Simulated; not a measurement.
# Ti2Sb2, a composed functional: a self-consistent calculation at fixed positions

Program: an electronic-structure code (development build), plane waves with its own PAW datasets. The cell is a known structure type with other elements put in, at an estimated volume. It was generated, and needn't be a real material.

## Input

Lengths are in Å, energies in eV and positions fractional. Keys for the starting density, mixing and convergence are left out.

```yaml
crystal:
  lattice:
    - [1.98874145, 3.44459734, 0.0]
    - [-1.98874145, 3.44459734, 0.0]
    - [0.0, 0.0, 5.33760541]
  atoms:
    - { symbol: Ti, position: [0.0, 0.0, 0.0], spin: 1.0 }
    - { symbol: Ti, position: [0.0, 0.0, 0.5], spin: 1.0 }
    - { symbol: Sb, position: [0.33333, 0.33334, 0.25], spin: 0.0 }
    - { symbol: Sb, position: [0.66666, 0.66667, 0.75], spin: 0.0 }
kpoints:
  mp_grid: { grid: [5, 5, 4], shift: [0, 0, 0] }
magnetization:
  spin_polarized: true
scf:
  occupations: { method: fermi_dirac }
hamiltonian:
  pseudopotentials: { kind: paw }
  xc: { preset: r2scan0, exx: 0.151 }
basis:
  ecutwfc: 500
```

## Result

- Free energy: -18006.0308 eV per cell, -4501.5077 eV per atom (its zero depends on the PAW datasets)
- Energy extrapolated to zero smearing: -18006.0146 eV per cell
- Valence electrons: 54
- k-points at the start of the run: 15
- Spin: collinear
- Total spin moment of the cell: about 0.4 μB

Electrons near each atom are the smooth valence density's integral over a sphere (radii in Å: Ti 1.40, Sb 1.40). The spheres may overlap, only waves up to 11 Å⁻¹ are summed, and the values aren't ionic charges. The spin moments are the program's own, from other spheres that don't overlap.

| Atom | Electrons | Spin moment, μB |
|---|---|---|
| Ti 1 | 11.30 | 0.19 |
| Ti 2 | 11.30 | 0.19 |
| Sb 3 | 13.58 | -0.02 |
| Sb 4 | 13.58 | -0.02 |

Long-wave Fourier components of the smooth valence density, as its integral over the cell times exp(-iG·r), in electrons:

| h k l | d, Å | Re | Im |
|---|---|---|---|
| 0 1 0 | 3.445 | 6.32 | 0.00 |
| 1 0 0 | 3.445 | 6.32 | 0.00 |
| 1 1 0 | 3.445 | 6.32 | 0.00 |
| 0 1 1 | 2.894 | -15.0 | 0.00 |
| 0 1 -1 | 2.894 | 15.0 | 0.00 |
| 1 0 1 | 2.894 | -15.0 | 0.00 |
| 1 0 -1 | 2.894 | 15.0 | 0.00 |
| 1 1 1 | 2.894 | 15.0 | 0.00 |
| 1 1 -1 | 2.894 | -15.0 | 0.00 |
| 0 0 2 | 2.669 | -3.29 | 0.00 |
| 0 1 2 | 2.110 | 16.3 | 0.00 |
| 0 1 -2 | 2.110 | 16.3 | 0.00 |
| 1 0 2 | 2.110 | 16.3 | 0.00 |
| 1 0 -2 | 2.110 | 16.3 | 0.00 |

This state isn't known to be the ground state.
